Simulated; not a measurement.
# Ge3Er, r2SCAN: a self-consistent calculation at fixed positions

Program: an electronic-structure code (development build), plane waves with its own PAW datasets. The cell is a known structure type with other elements put in, then strained and with its atoms displaced. It was generated, and needn't be a real material.

## Input

Lengths are in Å, energies in eV and positions fractional. Keys for the starting density, mixing and convergence are left out.

```yaml
crystal:
  lattice:
    - [4.231437, -0.001505, 0.004243]
    - [-0.001505, 4.212852, -0.0006]
    - [0.004243, -0.0006, 4.200949]
  atoms:
    - { symbol: Ge, position: [0.003545, 0.511786, 0.503149] }
    - { symbol: Ge, position: [0.493655, 0.002731, 0.503505] }
    - { symbol: Ge, position: [0.497382, 0.518902, 0.005471] }
    - { symbol: Er, position: [0.988824, 0.008097, 0.012991] }
kpoints:
  mp_grid: { grid: [4, 4, 4], shift: [0.0, 0.0, 0.0] }
magnetization:
  spin_polarized: false
scf:
  occupations: { method: fermi_dirac, width: 0.0175 }
  lower_state_search: standard
hamiltonian:
  pseudopotentials: { kind: paw }
  xc: r2scan
basis:
  ecutwfc: 500
```

## Result

- Free energy: -25006.7665 eV per cell, -6251.6916 eV per atom (its zero depends on the PAW datasets)
- Energy extrapolated to zero smearing: -25006.7629 eV per cell
- Valence electrons: 64
- k-points at the start of the run: 36
- Spin: not polarised

Electrons near each atom are the smooth valence density's integral over a sphere (radii in Å: Ge 1.40, Er 1.40). The spheres may overlap, only waves up to 11 Å⁻¹ are summed, and the values aren't ionic charges.

| Atom | Electrons |
|---|---|
| Ge 1 | 12.88 |
| Ge 2 | 12.87 |
| Ge 3 | 12.87 |
| Er 4 | 20.06 |

Long-wave Fourier components of the smooth valence density, as its integral over the cell times exp(-iG·r), in electrons:

| h k l | d, Å | Re | Im |
|---|---|---|---|
| 1 0 0 | 4.231 | 6.06 | 0.34 |
| 0 1 0 | 4.213 | 6.17 | 1.10 |
| 0 0 1 | 4.201 | 6.01 | -1.34 |
| 1 -1 0 | 2.986 | 4.64 | 1.99 |
| 1 1 0 | 2.984 | 4.79 | 0.01 |
| 1 0 1 | 2.984 | 4.81 | 0.58 |
| 1 0 -1 | 2.978 | 4.62 | 2.32 |
| 0 1 -1 | 2.975 | 4.80 | 0.70 |
| 0 1 1 | 2.974 | 4.74 | -0.96 |
| 1 -1 1 | 2.436 | 37.7 | 1.90 |
| 1 1 1 | 2.434 | 37.6 | -2.89 |
| 1 -1 -1 | 2.432 | 37.3 | 5.19 |
| 1 1 -1 | 2.432 | 37.6 | 0.41 |
| 2 0 0 | 2.116 | 33.5 | 2.03 |

This state isn't known to be the ground state.
